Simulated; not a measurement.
# K2Sn2Sb2, a composed functional: a self-consistent calculation at fixed positions

Program: an electronic-structure code (development build), plane waves with its own PAW datasets. The cell matches entry 1008470 of the Crystallography Open Database, at 0.974 times its volume per atom.

## Input

Lengths are in Å, energies in eV and positions fractional. Keys for the starting density, mixing and convergence are left out.

```yaml
crystal:
  lattice:
    - [4.31178033, 0.0, 0.0]
    - [-2.15589016, 3.7341108, 0.0]
    - [0.0, 0.0, 13.02554144]
  atoms:
    - { symbol: K, position: [0.3333, 0.6667, 0.7018] }
    - { symbol: K, position: [0.6666, 0.3333, 0.2018] }
    - { symbol: Sn, position: [0.0, 0.0, 0.0] }
    - { symbol: Sn, position: [0.0, 0.0, 0.5] }
    - { symbol: Sb, position: [0.3333, 0.6667, 0.3923] }
    - { symbol: Sb, position: [0.6666, 0.3333, 0.8923] }
kpoints:
  mp_grid: { grid: [5, 5, 2], shift: [0.0, 0.0, 0.0] }
magnetization:
  spin_polarized: false
scf:
  occupations: { method: fermi_dirac }
  lower_state_search: "off"
hamiltonian:
  pseudopotentials: { kind: paw }
  xc:
    exchange: { pbe: { weight: 1.0, kappa: 1.126, mu: 0.1287 } }
    correlation: pbesol
basis:
  ecutwfc: 420
```

## Result

- Free energy: -27780.9318 eV per cell, -4630.1553 eV per atom (its zero depends on the PAW datasets)
- Energy extrapolated to zero smearing: -27780.9279 eV per cell
- Valence electrons: 76
- k-points at the start of the run: 18
- Spin: not polarised

Electrons near each atom are the smooth valence density's integral over a sphere (radii in Å: K 1.40, Sn 1.40, Sb 1.40). The spheres may overlap, only waves up to 11 Å⁻¹ are summed, and the values aren't ionic charges.

| Atom | Electrons |
|---|---|
| K 1 | 7.84 |
| K 2 | 7.84 |
| Sn 3 | 12.26 |
| Sn 4 | 12.26 |
| Sb 5 | 13.18 |
| Sb 6 | 13.18 |

Long-wave Fourier components of the smooth valence density, as its integral over the cell times exp(-iG·r), in electrons:

| h k l | d, Å | Re | Im |
|---|---|---|---|
| 0 0 2 | 6.513 | 17.6 | 17.1 |
| 1 -1 0 | 3.734 | 2.89 | -0.01 |
| 1 0 0 | 3.734 | 2.89 | -0.01 |
| 0 1 0 | 3.734 | 2.90 | 0.00 |
| 1 -1 1 | 3.590 | 1.52 | -16.8 |
| 1 -1 -1 | 3.590 | -1.51 | -16.8 |
| 1 0 1 | 3.590 | -1.52 | 16.8 |
| 1 0 -1 | 3.590 | 1.51 | 16.8 |
| 0 1 1 | 3.590 | 1.51 | -16.8 |
| 0 1 -1 | 3.590 | -1.51 | -16.8 |
| 0 0 4 | 3.256 | 3.93 | 17.8 |
| 1 -1 2 | 3.239 | 19.8 | -6.30 |
| 1 -1 -2 | 3.239 | 19.8 | 6.30 |
| 1 0 2 | 3.239 | 19.8 | -6.30 |

This state isn't known to be the ground state.
